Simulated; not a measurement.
# Rh3LaB, a composed functional: a self-consistent calculation at fixed positions

Program: an electronic-structure code (development build), plane waves with its own PAW datasets. The cell is a known structure type with other elements put in, then strained and with its atoms displaced. It was generated, and needn't be a real material.

## Input

Lengths are in Å, energies in eV and positions fractional. Keys for the starting density, mixing and convergence are left out.

```yaml
crystal:
  lattice:
    - [4.267777, 0.012572, -0.004878]
    - [0.012572, 4.230751, 0.017102]
    - [-0.004878, 0.017102, 4.279214]
  atoms:
    - { symbol: Rh, position: [0.014779, 0.43391, 0.486872] }
    - { symbol: Rh, position: [0.492512, 0.952302, 0.504469] }
    - { symbol: Rh, position: [0.4655, 0.507322, 0.925396] }
    - { symbol: La, position: [0.976057, 0.996634, 0.014678] }
    - { symbol: B, position: [0.471421, 0.483583, 0.513383] }
kpoints:
  mp_grid: { grid: [3, 3, 3], shift: [0, 0, 0] }
magnetization:
  spin_polarized: false
scf:
  occupations: { method: fermi_dirac }
hamiltonian:
  pseudopotentials: { kind: paw }
  xc:
    exchange: pbe
    correlation: pbe
    exx: { coeff: 0.272, omega: 0.217 }
basis:
  ecutwfc: 420
```

## Result

The hybrid ran on the mesh above. Its free energy and density were then corrected to a 4×4×4 mesh, by adding the change that a PBE run showed between the two meshes.

- Free energy: -25628.6255 eV per cell, -5125.7251 eV per atom (its zero depends on the PAW datasets)
- Valence electrons: 65
- k-points at the start of the run: 14
- Spin: not polarised

Electrons near each atom are the smooth valence density's integral over a sphere (radii in Å: Rh 1.40, La 1.40, B 1.15). The spheres may overlap, only waves up to 11 Å⁻¹ are summed, and the values aren't ionic charges.

| Atom | Electrons |
|---|---|
| Rh 1 | 16.58 |
| Rh 2 | 16.58 |
| Rh 3 | 16.75 |
| La 4 | 8.33 |
| B 5 | 3.80 |

Long-wave Fourier components of the smooth valence density, as its integral over the cell times exp(-iG·r), in electrons:

| h k l | d, Å | Re | Im |
|---|---|---|---|
| 0 0 1 | 4.279 | -10.5 | 4.98 |
| 1 0 0 | 4.268 | -8.79 | -4.20 |
| 0 1 0 | 4.231 | -8.45 | -0.89 |
| 1 0 -1 | 3.025 | -5.15 | 6.85 |
| 0 1 1 | 3.021 | -5.42 | -2.55 |
| 1 0 1 | 3.018 | -3.02 | -6.22 |
| 1 1 0 | 3.014 | -4.54 | -4.21 |
| 0 1 -1 | 2.997 | -4.13 | 6.09 |
| 1 -1 0 | 2.996 | -4.15 | 11.4 |
| 1 1 1 | 2.469 | 25.4 | 11.7 |
| 1 -1 -1 | 2.462 | 26.2 | -8.44 |
| 1 1 -1 | 2.459 | 26.9 | 2.99 |
| 1 -1 1 | 2.446 | 24.6 | -0.09 |
| 0 0 2 | 2.140 | 21.2 | 6.37 |

This state isn't known to be the ground state.
